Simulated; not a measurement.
# F6CdRe, a composed functional: a self-consistent calculation at fixed positions

Program: an electronic-structure code (development build), plane waves with its own PAW datasets. The cell is a known structure type with other elements put in, then strained and with its atoms displaced. It was generated, and needn't be a real material.

## Input

Lengths are in Å, energies in eV and positions fractional. Keys for the starting density, mixing and convergence are left out.

```yaml
crystal:
  lattice:
    - [5.206028, -0.011303, -0.19453]
    - [-2.612803, 4.376371, 0.135805]
    - [-2.789957, 1.504578, 5.06724]
  atoms:
    - { symbol: F, position: [0.308613, 0.063841, 0.79449] }
    - { symbol: F, position: [0.876187, 0.389761, 0.769553] }
    - { symbol: F, position: [0.602974, 0.75625, 0.732696] }
    - { symbol: F, position: [0.797122, 0.948025, 0.252103] }
    - { symbol: F, position: [0.054107, 0.57221, 0.278192] }
    - { symbol: F, position: [0.418478, 0.232912, 0.261903] }
    - { symbol: Cd, position: [0.506414, 0.535645, 0.510483] }
    - { symbol: Re, position: [0.016253, 0.005236, 0.012689] }
kpoints:
  mp_grid: { grid: [4, 4, 4], shift: [0.0, 0.5, 0.0] }
magnetization:
  spin_polarized: false
scf:
  occupations: { method: fermi_dirac }
  lower_state_search: "off"
hamiltonian:
  pseudopotentials: { kind: paw }
  xc: { exchange: rpbe, correlation: vwn5 }
basis:
  ecutwfc: 420
```

## Result

- Free energy: -24203.5113 eV per cell, -3025.4389 eV per atom (its zero depends on the PAW datasets)
- Energy extrapolated to zero smearing: -24203.3150 eV per cell
- Valence electrons: 77
- k-points at the start of the run: 32
- Spin: not polarised

Electrons near each atom are the smooth valence density's integral over a sphere (radii in Å: F 0.96, Cd 1.40, Re 1.40). The spheres may overlap, only waves up to 11 Å⁻¹ are summed, and the values aren't ionic charges.

| Atom | Electrons |
|---|---|
| F 1 | 6.67 |
| F 2 | 6.76 |
| F 3 | 6.81 |
| F 4 | 6.70 |
| F 5 | 6.73 |
| F 6 | 6.71 |
| Cd 7 | 19.10 |
| Re 8 | 13.28 |

Long-wave Fourier components of the smooth valence density, as its integral over the cell times exp(-iG·r), in electrons:

| h k l | d, Å | Re | Im |
|---|---|---|---|
| 0 0 1 | 4.946 | -5.23 | 0.03 |
| 1 -1 -1 | 4.371 | -5.35 | -3.30 |
| 1 0 0 | 4.207 | -6.04 | 2.69 |
| 0 1 0 | 4.173 | -2.88 | 1.53 |
| 1 0 -1 | 3.918 | 26.6 | 4.05 |
| 0 1 1 | 3.794 | 24.7 | -7.32 |
| 1 -1 0 | 3.713 | 21.9 | -0.85 |
| 1 -1 -2 | 2.963 | 17.6 | 10.0 |
| 0 1 -1 | 2.805 | 22.9 | -3.27 |
| 1 0 1 | 2.778 | 18.5 | -7.63 |
| 2 -1 -1 | 2.598 | 6.89 | 2.34 |
| 1 -2 -1 | 2.545 | 0.15 | 6.49 |
| 1 1 0 | 2.537 | 4.63 | -3.84 |
| 1 0 -2 | 2.536 | -7.93 | -5.62 |

This state isn't known to be the ground state.
